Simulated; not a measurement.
# Bi2O4ClGd, PBE: a self-consistent calculation at fixed positions

Program: an electronic-structure code (development build), plane waves with its own PAW datasets. The cell matches entry 1526493 of the Crystallography Open Database, at 0.963 times its volume per atom.

## Input

Lengths are in Å, energies in eV and positions fractional. Keys for the starting density, mixing and convergence are left out.

```yaml
crystal:
  lattice:
    - [3.82770132, 0.0, 0.0]
    - [0.0, 3.82770132, 0.0]
    - [0.0, 0.0, 8.81127798]
  atoms:
    - { symbol: Bi, position: [0.5, 0.5, 0.7176] }
    - { symbol: Bi, position: [0.5, 0.5, 0.2824] }
    - { symbol: O, position: [0.5, 0.0, 0.843] }
    - { symbol: O, position: [0.0, 0.5, 0.843] }
    - { symbol: O, position: [0.5, 0.0, 0.157] }
    - { symbol: O, position: [0.0, 0.5, 0.157] }
    - { symbol: Cl, position: [0.0, 0.0, 0.5] }
    - { symbol: Gd, position: [0.0, 0.0, 0.0] }
kpoints:
  mp_grid: { grid: [5, 5, 2], shift: [0.0, 0.0, 0.0] }
magnetization:
  spin_polarized: true
scf:
  occupations: { method: fermi_dirac, width: 0.0665 }
hamiltonian:
  pseudopotentials: { kind: paw }
  xc: pbe
total_charge: 1
basis:
  ecutwfc: 420
```

## Result

- Free energy: -37490.1797 eV per cell, -4686.2725 eV per atom (its zero depends on the PAW datasets)
- Energy extrapolated to zero smearing: -37490.1540 eV per cell
- Valence electrons: 78
- k-points at the start of the run: 12
- Spin: collinear
- Total spin moment of the cell: about 6.4 μB

Electrons near each atom are the smooth valence density's integral over a sphere (radii in Å: Bi 1.40, O 0.95, Cl 1.28, Gd 1.40). The spheres may overlap, only waves up to 11 Å⁻¹ are summed, and the values aren't ionic charges. The spin moments are the program's own, from other spheres that don't overlap.

| Atom | Electrons | Spin moment, μB |
|---|---|---|
| Bi 1 | 12.67 | -0.01 |
| Bi 2 | 12.67 | -0.01 |
| O 3 | 5.67 | -0.10 |
| O 4 | 5.67 | -0.10 |
| O 5 | 5.67 | -0.10 |
| O 6 | 5.67 | -0.10 |
| Cl 7 | 6.10 | -0.04 |
| Gd 8 | 15.77 | 6.74 |

Long-wave Fourier components of the smooth valence density, as its integral over the cell times exp(-iG·r), in electrons:

| h k l | d, Å | Re | Im |
|---|---|---|---|
| 0 0 1 | 8.811 | 17.4 | 0.00 |
| 0 0 2 | 4.406 | -9.23 | 0.00 |
| 0 1 0 | 3.828 | -2.16 | 0.00 |
| 1 0 0 | 3.828 | -2.16 | 0.00 |
| 0 1 1 | 3.511 | 11.3 | 0.00 |
| 0 1 -1 | 3.511 | 11.3 | 0.00 |
| 1 0 1 | 3.511 | 11.3 | 0.00 |
| 1 0 -1 | 3.511 | 11.3 | 0.00 |
| 0 0 3 | 2.937 | -1.81 | 0.00 |
| 0 1 2 | 2.889 | 27.2 | 0.00 |
| 0 1 -2 | 2.889 | 27.2 | 0.00 |
| 1 0 2 | 2.889 | 27.2 | 0.00 |
| 1 0 -2 | 2.889 | 27.2 | 0.00 |
| 1 1 0 | 2.707 | 9.67 | 0.00 |

This state isn't known to be the ground state.
